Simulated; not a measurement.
# Cu4As4S4, PBE: a self-consistent calculation at fixed positions

Program: an electronic-structure code (development build), plane waves with its own PAW datasets. The cell is strained, with displaced atoms. It was generated, and needn't be a real material.

## Input

Lengths are in Å, energies in eV and positions fractional. Keys for the starting density, mixing and convergence are left out.

```yaml
crystal:
  lattice:
    - [11.839915, 0.195416, -0.164429]
    - [0.0646, 3.915323, 0.207881]
    - [-0.078957, 0.301965, 5.446046]
  atoms:
    - { symbol: Cu, position: [0.16023, 0.260235, 0.042339] }
    - { symbol: Cu, position: [0.326331, 0.67822, 0.529575] }
    - { symbol: Cu, position: [0.668098, 0.274158, 0.438191] }
    - { symbol: Cu, position: [0.813646, 0.699986, 0.891743] }
    - { symbol: As, position: [0.019685, 0.272379, 0.328103] }
    - { symbol: As, position: [0.463499, 0.751154, 0.823277] }
    - { symbol: As, position: [0.518095, 0.217379, 0.165001] }
    - { symbol: As, position: [0.968501, 0.716505, 0.623859] }
    - { symbol: S, position: [0.151216, 0.708862, 0.830914] }
    - { symbol: S, position: [0.342424, 0.24866, 0.30404] }
    - { symbol: S, position: [0.684257, 0.732594, 0.701453] }
    - { symbol: S, position: [0.84311, 0.212706, 0.130561] }
kpoints:
  mp_grid: { grid: [2, 5, 4], shift: [0.0, 0.0, 0.0] }
magnetization:
  spin_polarized: false
scf:
  occupations: { method: fermi_dirac }
  lower_state_search: "off"
hamiltonian:
  pseudopotentials: { kind: paw }
  xc: pbe
basis:
  ecutwfc: 420
```

## Result

- Free energy: -49532.0928 eV per cell, -4127.6744 eV per atom (its zero depends on the PAW datasets)
- Energy extrapolated to zero smearing: -49532.0514 eV per cell
- Valence electrons: 160
- k-points at the start of the run: 22
- Spin: not polarised

Electrons near each atom are the smooth valence density's integral over a sphere (radii in Å: Cu 1.40, As 1.40, S 1.32). The spheres may overlap, only waves up to 11 Å⁻¹ are summed, and the values aren't ionic charges.

| Atom | Electrons |
|---|---|
| Cu 1 | 18.88 |
| Cu 2 | 18.61 |
| Cu 3 | 18.42 |
| Cu 4 | 19.39 |
| As 5 | 14.02 |
| As 6 | 13.80 |
| As 7 | 14.02 |
| As 8 | 13.94 |
| S 9 | 5.51 |
| S 10 | 5.45 |
| S 11 | 5.88 |
| S 12 | 5.33 |

Long-wave Fourier components of the smooth valence density, as its integral over the cell times exp(-iG·r), in electrons:

| h k l | d, Å | Re | Im |
|---|---|---|---|
| 1 0 0 | 11.831 | 0.55 | 1.10 |
| 2 0 0 | 5.915 | 2.23 | 1.51 |
| 0 0 1 | 5.420 | -3.36 | 1.87 |
| 1 0 -1 | 4.987 | 13.2 | -3.35 |
| 1 0 1 | 4.871 | 1.11 | 0.55 |
| 2 0 -1 | 4.060 | 18.4 | 1.84 |
| 3 0 0 | 3.944 | 1.60 | -9.57 |
| 2 0 1 | 3.936 | -21.3 | -13.5 |
| 0 1 0 | 3.896 | -17.5 | -2.12 |
| 1 1 0 | 3.740 | -5.47 | 0.28 |
| 1 -1 0 | 3.662 | -2.97 | 2.57 |
| 0 1 1 | 3.341 | -59.4 | -13.1 |
| 2 1 0 | 3.308 | -43.5 | -10.8 |
| 3 0 -1 | 3.237 | -84.0 | -1.16 |

This state isn't known to be the ground state.
